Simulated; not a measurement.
# Mg2Cu4Ge2O8, PBEsol: a self-consistent calculation at fixed positions

Program: an electronic-structure code (development build), plane waves with its own PAW datasets. The cell is a known structure type with other elements put in, then strained and with its atoms displaced. It was generated, and needn't be a real material.

## Input

Lengths are in Å, energies in eV and positions fractional. Keys for the starting density, mixing and convergence are left out.

```yaml
crystal:
  lattice:
    - [6.392018, -0.146479, -0.076651]
    - [-0.124942, 5.344895, 0.154277]
    - [-0.062471, 0.14741, 5.429828]
  atoms:
    - { symbol: Mg, position: [0.990701, 0.73816, 0.484967] }
    - { symbol: Mg, position: [0.463228, 0.339658, 0.999642] }
    - { symbol: Cu, position: [0.258325, 0.195776, 0.485902] }
    - { symbol: Cu, position: [0.243073, 0.84679, 0.02659] }
    - { symbol: Cu, position: [0.730024, 0.166037, 0.479317] }
    - { symbol: Cu, position: [0.737545, 0.807138, 0.009241] }
    - { symbol: Ge, position: [0.983746, 0.329075, 0.006057] }
    - { symbol: Ge, position: [0.550639, 0.695953, 0.529228] }
    - { symbol: O, position: [0.235184, 0.153206, 0.088112] }
    - { symbol: O, position: [0.25545, 0.843514, 0.624296] }
    - { symbol: O, position: [0.742038, 0.160038, 0.10646] }
    - { symbol: O, position: [0.733729, 0.846371, 0.631246] }
    - { symbol: O, position: [0.977408, 0.31875, 0.648568] }
    - { symbol: O, position: [0.524606, 0.691293, 0.15163] }
    - { symbol: O, position: [0.999357, 0.593507, 0.157731] }
    - { symbol: O, position: [0.484864, 0.376333, 0.6253] }
kpoints:
  mp_grid: { grid: [3, 4, 4], shift: [0.0, 0.0, 0.0] }
magnetization:
  spin_polarized: false
scf:
  occupations: { method: methfessel_paxton, width: 0.0295 }
  lower_state_search: "off"
hamiltonian:
  pseudopotentials: { kind: paw }
  xc: pbesol
basis:
  ecutwfc: 420
```

## Result

- Free energy: -43168.1452 eV per cell, -2698.0091 eV per atom (its zero depends on the PAW datasets)
- Energy extrapolated to zero smearing: -43168.1452 eV per cell
- Valence electrons: 172
- k-points at the start of the run: 26
- Spin: not polarised

Electrons near each atom are the smooth valence density's integral over a sphere (radii in Å: Mg 1.40, Cu 1.40, Ge 1.40, O 0.95). The spheres may overlap, only waves up to 11 Å⁻¹ are summed, and the values aren't ionic charges.

| Atom | Electrons |
|---|---|
| Mg 1 | 9.60 |
| Mg 2 | 9.87 |
| Cu 3 | 18.91 |
| Cu 4 | 19.30 |
| Cu 5 | 19.08 |
| Cu 6 | 19.65 |
| Ge 7 | 14.35 |
| Ge 8 | 14.95 |
| O 9 | 5.85 |
| O 10 | 5.61 |
| O 11 | 5.70 |
| O 12 | 6.08 |
| O 13 | 5.60 |
| O 14 | 5.77 |
| O 15 | 5.80 |
| O 16 | 5.75 |

Long-wave Fourier components of the smooth valence density, as its integral over the cell times exp(-iG·r), in electrons:

| h k l | d, Å | Re | Im |
|---|---|---|---|
| 1 0 0 | 6.386 | -3.47 | 4.54 |
| 0 0 1 | 5.422 | 0.54 | -5.87 |
| 0 1 0 | 5.335 | 14.9 | 0.42 |
| 1 -1 0 | 4.189 | 6.87 | 4.67 |
| 1 0 -1 | 4.178 | 9.78 | -0.85 |
| 1 0 1 | 4.090 | 8.08 | -6.89 |
| 1 1 0 | 4.006 | -8.31 | -8.66 |
| 0 1 1 | 3.912 | -2.74 | 17.6 |
| 0 1 -1 | 3.702 | -2.80 | 21.6 |
| 1 -1 -1 | 3.411 | -2.73 | -5.28 |
| 1 1 1 | 3.266 | -1.21 | -8.02 |
| 1 -1 1 | 3.226 | -8.43 | 5.16 |
| 2 0 0 | 3.193 | -28.2 | -6.73 |
| 1 1 -1 | 3.180 | -4.58 | -10.8 |

This state isn't known to be the ground state.
